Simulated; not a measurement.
# Ag2Cl2Ti3Au, a composed functional: a self-consistent calculation at fixed positions

Program: an electronic-structure code (development build), plane waves with its own PAW datasets. The cell is a stack of two films. It was generated, and needn't be a real material.

## Input

Lengths are in Å, energies in eV and positions fractional. Keys for the starting density, mixing and convergence are left out.

```yaml
crystal:
  lattice:
    - [3.970396, -0.003644, -0.003567]
    - [0.003644, -3.971684, 0.006246]
    - [-0.009051, -0.01585, 10.083253]
  atoms:
    - { symbol: Ag, position: [0.956649, 0.713253, 0.132752] }
    - { symbol: Ag, position: [0.486217, 0.188664, 0.391323] }
    - { symbol: Cl, position: [0.449286, 0.207077, 0.132083] }
    - { symbol: Cl, position: [0.967082, 0.6902, 0.398475] }
    - { symbol: Ti, position: [0.264402, 0.010306, 0.887215] }
    - { symbol: Ti, position: [0.306194, 0.585392, 0.683358] }
    - { symbol: Ti, position: [0.767322, 0.047384, 0.709045] }
    - { symbol: Au, position: [0.768422, 0.457264, 0.883744] }
kpoints:
  mp_grid: { grid: [5, 5, 2], shift: [0.0, 0.0, 0.0] }
magnetization:
  spin_polarized: false
scf:
  occupations: { method: fermi_dirac }
  lower_state_search: "off"
hamiltonian:
  pseudopotentials: { kind: paw }
  xc: { exchange: r2scan, correlation: pbesol }
basis:
  ecutwfc: 500
```

## Result

- Free energy: -38099.1101 eV per cell, -4762.3888 eV per atom (its zero depends on the PAW datasets)
- Energy extrapolated to zero smearing: -38098.9870 eV per cell
- Valence electrons: 107
- k-points at the start of the run: 26
- Spin: not polarised

Electrons near each atom are the smooth valence density's integral over a sphere (radii in Å: Ag 1.40, Cl 1.28, Ti 1.40, Au 1.40). The spheres may overlap, only waves up to 11 Å⁻¹ are summed, and the values aren't ionic charges.

| Atom | Electrons |
|---|---|
| Ag 1 | 17.95 |
| Ag 2 | 17.89 |
| Cl 3 | 6.28 |
| Cl 4 | 6.23 |
| Ti 5 | 10.91 |
| Ti 6 | 10.82 |
| Ti 7 | 11.07 |
| Au 8 | 18.17 |

Long-wave Fourier components of the smooth valence density, as its integral over the cell times exp(-iG·r), in electrons:

| h k l | d, Å | Re | Im |
|---|---|---|---|
| 0 0 1 | 10.083 | 11.9 | 7.13 |
| 0 0 2 | 5.042 | -9.20 | 13.0 |
| 0 1 0 | 3.972 | -2.36 | -1.95 |
| 1 0 0 | 3.970 | -1.61 | 8.15 |
| 0 1 1 | 3.699 | -4.42 | 6.41 |
| 1 0 -1 | 3.697 | 18.6 | 8.79 |
| 1 0 1 | 3.692 | 12.9 | 4.80 |
| 0 1 -1 | 3.691 | -9.41 | 12.3 |
| 0 0 3 | 3.361 | -5.28 | -18.0 |
| 0 1 2 | 3.125 | 21.6 | -1.02 |
| 1 0 -2 | 3.122 | 2.15 | 14.3 |
| 1 0 2 | 3.116 | -4.81 | -17.5 |
| 0 1 -2 | 3.115 | -24.4 | -6.05 |
| 1 1 0 | 2.811 | -6.29 | 19.5 |

This state isn't known to be the ground state.
